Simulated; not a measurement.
# F6Fe3NbO4Tl2, PBE: a self-consistent calculation at fixed positions

Program: an electronic-structure code (development build), plane waves with its own PAW datasets. The cell is a stack of two films. It was generated, and needn't be a real material.

## Input

Lengths are in Å, energies in eV and positions fractional. Keys for the starting density, mixing and convergence are left out.

```yaml
crystal:
  lattice:
    - [5.582434, 0.001269, 0.002209]
    - [-2.656426, -4.904266, -0.01224]
    - [0.003874, 0.022472, 9.830637]
  atoms:
    - { symbol: F, position: [0.213056, 0.52383, 0.022298] }
    - { symbol: F, position: [0.409871, 0.698229, 0.270913] }
    - { symbol: F, position: [0.884819, 0.645999, 0.192181] }
    - { symbol: F, position: [0.34446, 0.150788, 0.234592] }
    - { symbol: F, position: [0.807284, 0.287722, 0.421425] }
    - { symbol: F, position: [0.675091, 0.034526, 0.060036] }
    - { symbol: Fe, position: [0.607155, 0.490163, 0.349349], spin: 4.0 }
    - { symbol: Nb, position: [0.27784, 0.833268, 0.132472], spin: 1.0 }
    - { symbol: Fe, position: [0.496143, 0.707894, 0.861033], spin: 4.0 }
    - { symbol: Fe, position: [0.486036, 0.700472, 0.508946], spin: 4.0 }
    - { symbol: O, position: [0.835051, 0.8804, 0.924038] }
    - { symbol: O, position: [0.334035, 0.879671, 0.914489] }
    - { symbol: O, position: [0.489246, 0.705612, 0.685036] }
    - { symbol: O, position: [0.344999, 0.374276, 0.920545] }
    - { symbol: Tl, position: [0.821914, 0.367959, 0.73932] }
    - { symbol: Tl, position: [0.150115, 0.038072, 0.623738] }
kpoints:
  mp_grid: { grid: [4, 4, 2], shift: [0.0, 0.5, 0.5] }
magnetization:
  spin_polarized: true
scf:
  occupations: { method: fermi_dirac }
hamiltonian:
  pseudopotentials: { kind: paw }
  xc: pbe
basis:
  ecutwfc: 420
```

## Result

- Free energy: -47992.5007 eV per cell, -2999.5313 eV per atom (its zero depends on the PAW datasets)
- Energy extrapolated to zero smearing: -47992.4048 eV per cell
- Valence electrons: 153
- k-points at the start of the run: 16
- Spin: collinear
- Total spin moment of the cell: about 8.8 μB

Electrons near each atom are the smooth valence density's integral over a sphere (radii in Å: F 0.96, Fe 1.40, Nb 1.40, O 0.95, Tl 1.40). The spheres may overlap, only waves up to 11 Å⁻¹ are summed, and the values aren't ionic charges. The spin moments are the program's own, from other spheres that don't overlap.

| Atom | Electrons | Spin moment, μB |
|---|---|---|
| F 1 | 6.81 | 0.04 |
| F 2 | 6.77 | 0.03 |
| F 3 | 6.72 | 0.03 |
| F 4 | 6.76 | 0.03 |
| F 5 | 6.62 | 0.07 |
| F 6 | 6.67 | 0.03 |
| Fe 7 | 15.39 | 3.11 |
| Nb 8 | 11.88 | 0.01 |
| Fe 9 | 17.91 | 1.32 |
| Fe 10 | 15.84 | 2.39 |
| O 11 | 5.45 | 0.26 |
| O 12 | 5.68 | 0.03 |
| O 13 | 5.74 | 0.10 |
| O 14 | 5.52 | 0.24 |
| Tl 15 | 11.09 | -0.01 |
| Tl 16 | 11.11 | -0.02 |

Long-wave Fourier components of the smooth valence density, as its integral over the cell times exp(-iG·r), in electrons:

| h k l | d, Å | Re | Im |
|---|---|---|---|
| 0 0 1 | 9.831 | 6.60 | -1.00 |
| 0 0 2 | 4.915 | -1.26 | 9.39 |
| 1 0 0 | 4.908 | -41.3 | -4.99 |
| 0 1 0 | 4.904 | -15.0 | 31.9 |
| 1 -1 0 | 4.794 | 0.45 | 16.8 |
| 0 1 -1 | 4.396 | 12.3 | 3.37 |
| 1 0 -1 | 4.394 | 4.43 | -17.4 |
| 1 0 1 | 4.389 | 3.73 | -8.93 |
| 0 1 1 | 4.380 | 9.58 | 16.3 |
| 1 -1 1 | 4.314 | -33.3 | 11.4 |
| 1 -1 -1 | 4.304 | 8.19 | 3.74 |
| 0 1 -2 | 3.479 | 7.34 | 29.1 |
| 1 0 -2 | 3.476 | 13.5 | 17.6 |
| 1 0 2 | 3.470 | -19.7 | -27.5 |

This state isn't known to be the ground state.
